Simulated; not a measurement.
# Pd3Cm, PBE: a self-consistent calculation at fixed positions

Program: an electronic-structure code (development build), plane waves with its own PAW datasets. The cell is strained, with displaced atoms. It was generated, and needn't be a real material.

## Input

Lengths are in Å, energies in eV and positions fractional. Keys for the starting density, mixing and convergence are left out.

```yaml
crystal:
  lattice:
    - [4.251015, 0.074528, -0.06326]
    - [0.074528, 4.293652, 0.060395]
    - [-0.06326, 0.060395, 4.04147]
  atoms:
    - { symbol: Pd, position: [0.007545, 0.500298, 0.501893] }
    - { symbol: Pd, position: [0.488213, 0.984842, 0.493474] }
    - { symbol: Pd, position: [0.510445, 0.497697, 0.992389] }
    - { symbol: Cm, position: [0.991838, 0.990136, 0.994164] }
kpoints:
  mp_grid: { grid: [4, 4, 5], shift: [0.0, 0.5, 0.0] }
magnetization:
  spin_polarized: false
scf:
  occupations: { method: fermi_dirac }
  lower_state_search: "off"
hamiltonian:
  pseudopotentials: { kind: paw }
  xc: pbe
basis:
  ecutwfc: 420
```

## Result

- Free energy: -37111.0240 eV per cell, -9277.7560 eV per atom (its zero depends on the PAW datasets)
- Energy extrapolated to zero smearing: -37110.6294 eV per cell
- Valence electrons: 72
- k-points at the start of the run: 40
- Spin: not polarised

Electrons near each atom are the smooth valence density's integral over a sphere (radii in Å: Pd 1.40, Cm 1.40). The spheres may overlap, only waves up to 11 Å⁻¹ are summed, and the values aren't ionic charges.

| Atom | Electrons |
|---|---|
| Pd 1 | 17.25 |
| Pd 2 | 17.26 |
| Pd 3 | 17.24 |
| Cm 4 | 15.56 |

Long-wave Fourier components of the smooth valence density, as its integral over the cell times exp(-iG·r), in electrons:

| h k l | d, Å | Re | Im |
|---|---|---|---|
| 0 1 0 | 4.290 | -1.72 | 1.99 |
| 1 0 0 | 4.247 | -1.60 | -0.14 |
| 0 0 1 | 4.039 | -1.73 | 0.72 |
| 1 1 0 | 3.074 | -1.92 | -0.91 |
| 0 1 1 | 2.986 | -1.98 | -1.51 |
| 1 0 -1 | 2.974 | -1.98 | 2.24 |
| 1 -1 0 | 2.966 | -2.08 | -0.27 |
| 0 1 -1 | 2.898 | -2.06 | 0.12 |
| 1 0 1 | 2.882 | -2.17 | 2.98 |
| 1 1 -1 | 2.447 | 36.1 | 0.49 |
| 1 1 1 | 2.444 | 35.9 | 2.49 |
| 1 -1 -1 | 2.441 | 36.0 | -2.48 |
| 1 -1 1 | 2.344 | 34.4 | -0.45 |
| 0 2 0 | 2.145 | 30.5 | 2.51 |

This state isn't known to be the ground state.
